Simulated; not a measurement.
# PdO2H2, a composed functional: a self-consistent calculation at fixed positions

Program: an electronic-structure code (development build), plane waves with its own PAW datasets. The cell is a known structure type with other elements put in, at an estimated volume. It was generated, and needn't be a real material.

## Input

Lengths are in Å, energies in eV and positions fractional. Keys for the starting density, mixing and convergence are left out.

```yaml
crystal:
  lattice:
    - [3.2461161, 0.0, 0.0]
    - [-1.62305855, 2.81122106, 0.0]
    - [0.0, 0.0, 4.78176153]
  atoms:
    - { symbol: Pd, position: [0.0, 0.0, 0.0], spin: 1.0 }
    - { symbol: O, position: [0.3333, 0.6667, 0.2153], spin: 0.0 }
    - { symbol: O, position: [0.6667, 0.3333, 0.7847], spin: 0.0 }
    - { symbol: H, position: [0.3333, 0.6667, 0.4537], spin: 0.0 }
    - { symbol: H, position: [0.6667, 0.3333, 0.5463], spin: 0.0 }
kpoints:
  mp_grid: { grid: [6, 6, 4], shift: [0, 0, 0] }
magnetization:
  spin_polarized: true
scf:
  occupations: { method: methfessel_paxton, width: 0.0343 }
hamiltonian:
  pseudopotentials: { kind: paw }
  xc:
    exchange: pbe
    correlation: pbe
    exx: { coeff: 0.154, omega: 0.18 }
basis:
  ecutwfc: 420
```

## Result

- Free energy: -8137.2417 eV per cell, -1627.4483 eV per atom (its zero depends on the PAW datasets)
- Energy extrapolated to zero smearing: -8137.2417 eV per cell
- Valence electrons: 32
- k-points at the start of the run: 47
- Spin: collinear
- Total spin moment of the cell: about 2.0 μB

Electrons near each atom are the smooth valence density's integral over a sphere (radii in Å: Pd 1.40, O 0.95, H 0.66). The spheres may overlap, only waves up to 11 Å⁻¹ are summed, and the values aren't ionic charges. The spin moments are the program's own, from other spheres that don't overlap.

| Atom | Electrons | Spin moment, μB |
|---|---|---|
| Pd 1 | 17.35 | 1.30 |
| O 2 | 5.73 | 0.16 |
| O 3 | 5.73 | 0.16 |
| H 4 | 0.72 | 0.00 |
| H 5 | 0.72 | 0.00 |

Long-wave Fourier components of the smooth valence density, as its integral over the cell times exp(-iG·r), in electrons:

| h k l | d, Å | Re | Im |
|---|---|---|---|
| 0 0 1 | 4.782 | 15.8 | 0.00 |
| 0 1 0 | 2.811 | 6.28 | 0.00 |
| 1 0 0 | 2.811 | 6.28 | 0.00 |
| 1 -1 0 | 2.811 | 6.28 | 0.00 |
| 0 1 1 | 2.423 | 15.7 | 0.00 |
| 0 1 -1 | 2.423 | 2.54 | 0.00 |
| 1 0 1 | 2.423 | 2.54 | 0.00 |
| 1 0 -1 | 2.423 | 15.7 | 0.00 |
| 1 -1 1 | 2.423 | 15.7 | 0.00 |
| 1 -1 -1 | 2.423 | 2.54 | 0.00 |
| 0 0 2 | 2.391 | 3.13 | 0.00 |
| 0 1 2 | 1.821 | 10.1 | 0.00 |
| 0 1 -2 | 1.821 | 6.99 | 0.00 |
| 1 0 2 | 1.821 | 6.99 | 0.00 |

This state isn't known to be the ground state.
